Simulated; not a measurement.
# CaSn5Bi2Sr3, PBE: a self-consistent calculation at fixed positions

Program: an electronic-structure code (development build), plane waves with its own PAW datasets. The cell is a stack of two films. It was generated, and needn't be a real material.

## Input

Lengths are in Å, energies in eV and positions fractional. Keys for the starting density, mixing and convergence are left out.

```yaml
crystal:
  lattice:
    - [5.019988, 0.172794, -0.034985]
    - [0.163985, 4.881162, 0.053127]
    - [-0.113968, 0.182369, 16.145329]
  atoms:
    - { symbol: Ca, position: [0.809714, 0.930405, 0.06987] }
    - { symbol: Sn, position: [0.31053, 0.921106, 0.205798] }
    - { symbol: Sn, position: [0.817693, 0.423998, 0.208808] }
    - { symbol: Sn, position: [0.309064, 0.423602, 0.068482] }
    - { symbol: Sn, position: [0.849803, 0.331886, 0.433644] }
    - { symbol: Sn, position: [0.855593, 0.343276, 0.819073] }
    - { symbol: Bi, position: [0.862865, 0.838116, 0.537461] }
    - { symbol: Bi, position: [0.852605, 0.821769, 0.714277] }
    - { symbol: Sr, position: [0.355938, 0.346201, 0.62686] }
    - { symbol: Sr, position: [0.351934, 0.847436, 0.87283] }
    - { symbol: Sr, position: [0.351589, 0.837521, 0.376545] }
kpoints:
  mp_grid: { grid: [4, 4, 2], shift: [0.0, 0.5, 0.5] }
magnetization:
  spin_polarized: false
scf:
  occupations: { method: fermi_dirac }
  lower_state_search: "off"
hamiltonian:
  pseudopotentials: { kind: paw }
  xc: pbe
basis:
  ecutwfc: 420
```

## Result

- Free energy: -67366.7334 eV per cell, -6124.2485 eV per atom (its zero depends on the PAW datasets)
- Energy extrapolated to zero smearing: -67366.6239 eV per cell
- Valence electrons: 140
- k-points at the start of the run: 16
- Spin: not polarised

Electrons near each atom are the smooth valence density's integral over a sphere (radii in Å: Ca 1.40, Sn 1.40, Bi 1.40, Sr 1.40). The spheres may overlap, only waves up to 11 Å⁻¹ are summed, and the values aren't ionic charges.

| Atom | Electrons |
|---|---|
| Ca 1 | 8.39 |
| Sn 2 | 12.24 |
| Sn 3 | 12.09 |
| Sn 4 | 12.13 |
| Sn 5 | 12.22 |
| Sn 6 | 12.23 |
| Bi 7 | 12.97 |
| Bi 8 | 12.97 |
| Sr 9 | 7.95 |
| Sr 10 | 7.98 |
| Sr 11 | 8.07 |

Long-wave Fourier components of the smooth valence density, as its integral over the cell times exp(-iG·r), in electrons:

| h k l | d, Å | Re | Im |
|---|---|---|---|
| 0 0 1 | 16.141 | -2.63 | -4.67 |
| 0 0 2 | 8.070 | -8.08 | -13.7 |
| 0 0 3 | 5.380 | -22.9 | -13.8 |
| 1 0 0 | 5.011 | 14.4 | 15.5 |
| 0 1 0 | 4.872 | 0.00 | 5.28 |
| 1 0 -1 | 4.806 | 2.84 | -23.1 |
| 1 0 1 | 4.765 | -22.4 | -5.38 |
| 0 1 1 | 4.694 | -8.41 | -3.08 |
| 0 1 -1 | 4.635 | -0.02 | -6.32 |
| 1 0 -2 | 4.286 | 1.78 | -2.69 |
| 1 0 2 | 4.229 | -3.31 | -1.53 |
| 0 1 2 | 4.214 | 4.12 | -2.75 |
| 0 1 -2 | 4.129 | -5.54 | -1.74 |
| 0 0 4 | 4.035 | -1.55 | 0.89 |

This state isn't known to be the ground state.
